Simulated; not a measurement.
# I6C2H2, r2SCAN: a self-consistent calculation at fixed positions

Program: an electronic-structure code (development build), plane waves with its own PAW datasets. The cell is strained, with displaced atoms. It was generated, and needn't be a real material.

## Input

Lengths are in Å, energies in eV and positions fractional. Keys for the starting density, mixing and convergence are left out.

```yaml
crystal:
  lattice:
    - [3.430304, 5.852112, -0.060406]
    - [-3.581081, 5.939163, -0.059778]
    - [-0.000692, -0.0765, 7.712853]
  atoms:
    - { symbol: I, position: [0.352666, 0.686684, 0.99833] }
    - { symbol: I, position: [0.320875, 0.068429, 0.490033] }
    - { symbol: I, position: [0.94465, 0.361757, 0.020516] }
    - { symbol: I, position: [0.636686, 0.318699, 0.496876] }
    - { symbol: I, position: [0.699192, 0.947296, 0.013461] }
    - { symbol: I, position: [0.054166, 0.648433, 0.506281] }
    - { symbol: C, position: [0.679842, 0.66387, 0.079853] }
    - { symbol: C, position: [0.344789, 0.340888, 0.60127] }
    - { symbol: H, position: [0.687307, 0.637309, 0.258302] }
    - { symbol: H, position: [0.316234, 0.362883, 0.734583] }
kpoints:
  mp_grid: { grid: [3, 3, 3], shift: [0.5, 0.0, 0.0] }
magnetization:
  spin_polarized: false
scf:
  occupations: { method: cold, width: 0.0587 }
  lower_state_search: "off"
hamiltonian:
  pseudopotentials: { kind: paw }
  xc: r2scan
basis:
  ecutwfc: 500
```

## Result

- Free energy: -45699.0764 eV per cell, -4569.9076 eV per atom (its zero depends on the PAW datasets)
- Energy extrapolated to zero smearing: -45699.0764 eV per cell
- Valence electrons: 112
- k-points at the start of the run: 14
- Spin: not polarised

Electrons near each atom are the smooth valence density's integral over a sphere (radii in Å: I 1.40, C 1.06, H 0.66). The spheres may overlap, only waves up to 11 Å⁻¹ are summed, and the values aren't ionic charges.

| Atom | Electrons |
|---|---|
| I 1 | 15.07 |
| I 2 | 15.12 |
| I 3 | 15.17 |
| I 4 | 15.15 |
| I 5 | 15.12 |
| I 6 | 15.08 |
| C 7 | 3.75 |
| C 8 | 3.98 |
| H 9 | 0.60 |
| H 10 | 0.92 |

Long-wave Fourier components of the smooth valence density, as its integral over the cell times exp(-iG·r), in electrons:

| h k l | d, Å | Re | Im |
|---|---|---|---|
| 0 0 1 | 7.712 | -0.06 | -3.37 |
| 0 1 0 | 6.093 | -7.55 | -0.46 |
| 1 0 0 | 5.959 | -5.70 | 0.40 |
| 1 1 0 | 5.893 | -5.16 | 3.29 |
| 0 1 -1 | 4.804 | -1.56 | 19.3 |
| 0 1 1 | 4.758 | 2.13 | 16.8 |
| 1 0 -1 | 4.740 | -3.22 | 18.1 |
| 1 1 -1 | 4.729 | 7.00 | -19.4 |
| 1 0 1 | 4.691 | 7.96 | 16.7 |
| 1 1 1 | 4.638 | -4.61 | -15.7 |
| 0 0 2 | 3.856 | 72.3 | -9.16 |
| 1 -1 0 | 3.505 | -23.4 | -1.52 |
| 1 2 0 | 3.465 | -29.6 | 3.56 |
| 2 1 0 | 3.391 | -20.3 | -0.25 |

This state isn't known to be the ground state.
